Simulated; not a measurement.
# Hg2La2, PBE: a self-consistent calculation at fixed positions

Program: an electronic-structure code (development build), plane waves with its own PAW datasets. The cell is strained, with displaced atoms. It was generated, and needn't be a real material.

## Input

Lengths are in Å, energies in eV and positions fractional. Keys for the starting density, mixing and convergence are left out.

```yaml
crystal:
  lattice:
    - [3.868774, 0.021658, -3.896653]
    - [0.012011, 3.891874, -0.009647]
    - [3.872237, 0.002364, 3.900116]
  atoms:
    - { symbol: Hg, position: [0.024471, 0.031644, 0.964743] }
    - { symbol: Hg, position: [0.429027, 0.990597, 0.480791] }
    - { symbol: La, position: [0.965118, 0.569263, 0.528128] }
    - { symbol: La, position: [0.520501, 0.490035, 0.945827] }
kpoints:
  mp_grid: { grid: [4, 5, 4], shift: [0.5, 0.5, 0.5] }
magnetization:
  spin_polarized: false
scf:
  occupations: { method: fermi_dirac }
  lower_state_search: "off"
hamiltonian:
  pseudopotentials: { kind: paw }
  xc: pbe
basis:
  ecutwfc: 420
```

## Result

- Free energy: -40128.7997 eV per cell, -10032.1999 eV per atom (its zero depends on the PAW datasets)
- Energy extrapolated to zero smearing: -40128.7278 eV per cell
- Valence electrons: 62
- k-points at the start of the run: 40
- Spin: not polarised

Electrons near each atom are the smooth valence density's integral over a sphere (radii in Å: Hg 1.40, La 1.40). The spheres may overlap, only waves up to 11 Å⁻¹ are summed, and the values aren't ionic charges.

| Atom | Electrons |
|---|---|
| Hg 1 | 18.67 |
| Hg 2 | 18.66 |
| La 3 | 8.24 |
| La 4 | 8.21 |

Long-wave Fourier components of the smooth valence density, as its integral over the cell times exp(-iG·r), in electrons:

| h k l | d, Å | Re | Im |
|---|---|---|---|
| 0 0 1 | 5.496 | -0.63 | 5.71 |
| 1 0 0 | 5.491 | 1.37 | -7.37 |
| 1 0 -1 | 3.898 | 17.8 | -0.32 |
| 0 1 0 | 3.892 | 18.7 | 0.00 |
| 1 0 1 | 3.870 | 16.2 | 7.61 |
| 1 1 0 | 3.187 | 0.92 | -10.2 |
| 0 1 1 | 3.177 | -0.23 | -6.25 |
| 0 1 -1 | 3.175 | -1.10 | -4.49 |
| 1 -1 0 | 3.163 | 1.74 | -7.74 |
| 1 1 -1 | 2.761 | 26.9 | -3.41 |
| 1 1 1 | 2.753 | 27.2 | 4.89 |
| 0 0 2 | 2.748 | 27.3 | 8.65 |
| 1 -1 -1 | 2.747 | 27.6 | 1.78 |
| 2 0 0 | 2.745 | 24.5 | 6.04 |

This state isn't known to be the ground state.
